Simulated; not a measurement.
# B2Ti, r2SCAN: a self-consistent calculation at fixed positions

Program: an electronic-structure code (development build), plane waves with its own PAW datasets. The cell is a known structure type with other elements put in, then strained and with its atoms displaced. It was generated, and needn't be a real material.

## Input

Lengths are in Å, energies in eV and positions fractional. Keys for the starting density, mixing and convergence are left out.

```yaml
crystal:
  lattice:
    - [1.480022, 2.525205, -0.065158]
    - [-1.467414, 2.517926, -0.010441]
    - [-0.062948, -0.050213, 3.366509]
  atoms:
    - { symbol: B, position: [0.318997, 0.340482, 0.50567] }
    - { symbol: B, position: [0.67257, 0.638543, 0.476395] }
    - { symbol: Ti, position: [0.996415, 0.991195, 0.994831] }
kpoints:
  mp_grid: { grid: [7, 7, 5], shift: [0.0, 0.0, 0.0] }
magnetization:
  spin_polarized: false
scf:
  occupations: { method: fermi_dirac }
  lower_state_search: "off"
hamiltonian:
  pseudopotentials: { kind: paw }
  xc: r2scan
basis:
  ecutwfc: 500
```

## Result

- Free energy: -2820.5237 eV per cell, -940.1746 eV per atom (its zero depends on the PAW datasets)
- Energy extrapolated to zero smearing: -2820.5155 eV per cell
- Valence electrons: 18
- k-points at the start of the run: 123
- Spin: not polarised

Electrons near each atom are the smooth valence density's integral over a sphere (radii in Å: B 1.15, Ti 1.40). The spheres may overlap, only waves up to 11 Å⁻¹ are summed, and the values aren't ionic charges.

| Atom | Electrons |
|---|---|
| B 1 | 3.62 |
| B 2 | 3.62 |
| Ti 3 | 11.45 |

Long-wave Fourier components of the smooth valence density, as its integral over the cell times exp(-iG·r), in electrons:

| h k l | d, Å | Re | Im |
|---|---|---|---|
| 0 0 1 | 3.364 | 4.65 | 0.07 |
| 1 0 0 | 2.548 | 5.30 | 0.12 |
| 0 1 0 | 2.539 | 4.93 | 0.26 |
| 1 1 0 | 2.521 | 5.21 | 0.39 |
| 1 0 -1 | 2.079 | 5.49 | -0.06 |
| 1 1 -1 | 2.047 | 5.58 | 0.25 |
| 0 1 1 | 2.043 | 5.75 | 0.54 |
| 0 1 -1 | 2.010 | 5.41 | 0.12 |
| 1 1 1 | 1.989 | 5.07 | 0.58 |
| 1 0 1 | 1.986 | 5.26 | 0.31 |
| 0 0 2 | 1.682 | 4.18 | 0.30 |
| 1 -1 0 | 1.473 | 2.88 | -0.09 |
| 2 1 0 | 1.462 | 2.76 | 0.28 |
| 1 2 0 | 1.457 | 2.77 | 0.37 |

This state isn't known to be the ground state.
